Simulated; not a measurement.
# Mo10B4Si2, r2SCAN: a self-consistent calculation at fixed positions

Program: an electronic-structure code (development build), plane waves with its own PAW datasets. The cell matches entry 1510767 of the Crystallography Open Database, at 1.029 times its volume per atom.

## Input

Lengths are in Å, energies in eV and positions fractional. Keys for the starting density, mixing and convergence are left out.

```yaml
crystal:
  lattice:
    - [0.0, 6.066725, 0.0]
    - [6.066725, 0.0, 0.0]
    - [3.033362, 3.033362, -5.576642]
  atoms:
    - { symbol: Mo, position: [0.8041, 0.3041, 0.7224] }
    - { symbol: Mo, position: [0.3041, 0.4735, 0.7224] }
    - { symbol: Mo, position: [0.4735, 0.9735, 0.7224] }
    - { symbol: Mo, position: [0.9735, 0.8041, 0.7224] }
    - { symbol: Mo, position: [0.6959, 0.5265, 0.2776] }
    - { symbol: Mo, position: [0.1959, 0.6959, 0.2776] }
    - { symbol: Mo, position: [0.0265, 0.1959, 0.2776] }
    - { symbol: Mo, position: [0.5265, 0.0265, 0.2776] }
    - { symbol: Mo, position: [0.0, 0.0, 0.0] }
    - { symbol: Mo, position: [0.5, 0.5, 0.0] }
    - { symbol: B, position: [0.875, 0.375, 0.0] }
    - { symbol: B, position: [0.375, 0.125, 0.0] }
    - { symbol: B, position: [0.125, 0.625, 0.0] }
    - { symbol: B, position: [0.625, 0.875, 0.0] }
    - { symbol: Si, position: [0.25, 0.25, 0.5] }
    - { symbol: Si, position: [0.75, 0.75, 0.5] }
kpoints:
  mp_grid: { grid: [4, 4, 3], shift: [0.0, 0.0, 0.0] }
magnetization:
  spin_polarized: false
scf:
  occupations: { method: tetrahedron }
  lower_state_search: "off"
hamiltonian:
  pseudopotentials: { kind: paw }
  xc: r2scan
basis:
  ecutwfc: 500
```

## Result

- Free energy: -51587.0310 eV per cell, -3224.1894 eV per atom (its zero depends on the PAW datasets)
- Valence electrons: 160
- k-points at the start of the run: 17
- Spin: not polarised

Electrons near each atom are the smooth valence density's integral over a sphere (radii in Å: Mo 1.40, B 1.15, Si 1.40). The spheres may overlap, only waves up to 11 Å⁻¹ are summed, and the values aren't ionic charges.

| Atom | Electrons |
|---|---|
| Mo 1 | 12.84 |
| Mo 2 | 12.84 |
| Mo 3 | 12.84 |
| Mo 4 | 12.84 |
| Mo 5 | 12.84 |
| Mo 6 | 12.84 |
| Mo 7 | 12.84 |
| Mo 8 | 12.84 |
| Mo 9 | 13.06 |
| Mo 10 | 13.06 |
| B 11 | 3.07 |
| B 12 | 3.07 |
| B 13 | 3.07 |
| B 14 | 3.07 |
| Si 15 | 4.05 |
| Si 16 | 4.05 |

Long-wave Fourier components of the smooth valence density, as its integral over the cell times exp(-iG·r), in electrons:

| h k l | d, Å | Re | Im |
|---|---|---|---|
| 0 0 1 | 5.577 | 11.1 | 0.00 |
| 1 1 1 | 4.290 | -0.40 | 0.00 |
| 1 -1 0 | 4.290 | -0.39 | 0.00 |
| 1 1 2 | 3.400 | 14.3 | 0.00 |
| 1 1 0 | 3.400 | 14.3 | 0.00 |
| 1 -1 1 | 3.400 | 14.2 | 0.00 |
| 1 -1 -1 | 3.400 | 14.2 | 0.00 |
| 0 2 1 | 3.033 | -12.4 | 0.00 |
| 2 0 1 | 3.033 | -12.4 | 0.00 |
| 0 0 2 | 2.788 | -32.5 | 0.00 |
| 0 2 0 | 2.665 | 16.4 | 0.00 |
| 0 2 2 | 2.665 | 16.4 | 0.00 |
| 2 0 0 | 2.665 | 16.4 | 0.00 |
| 2 0 2 | 2.665 | 16.4 | 0.00 |

This state isn't known to be the ground state.
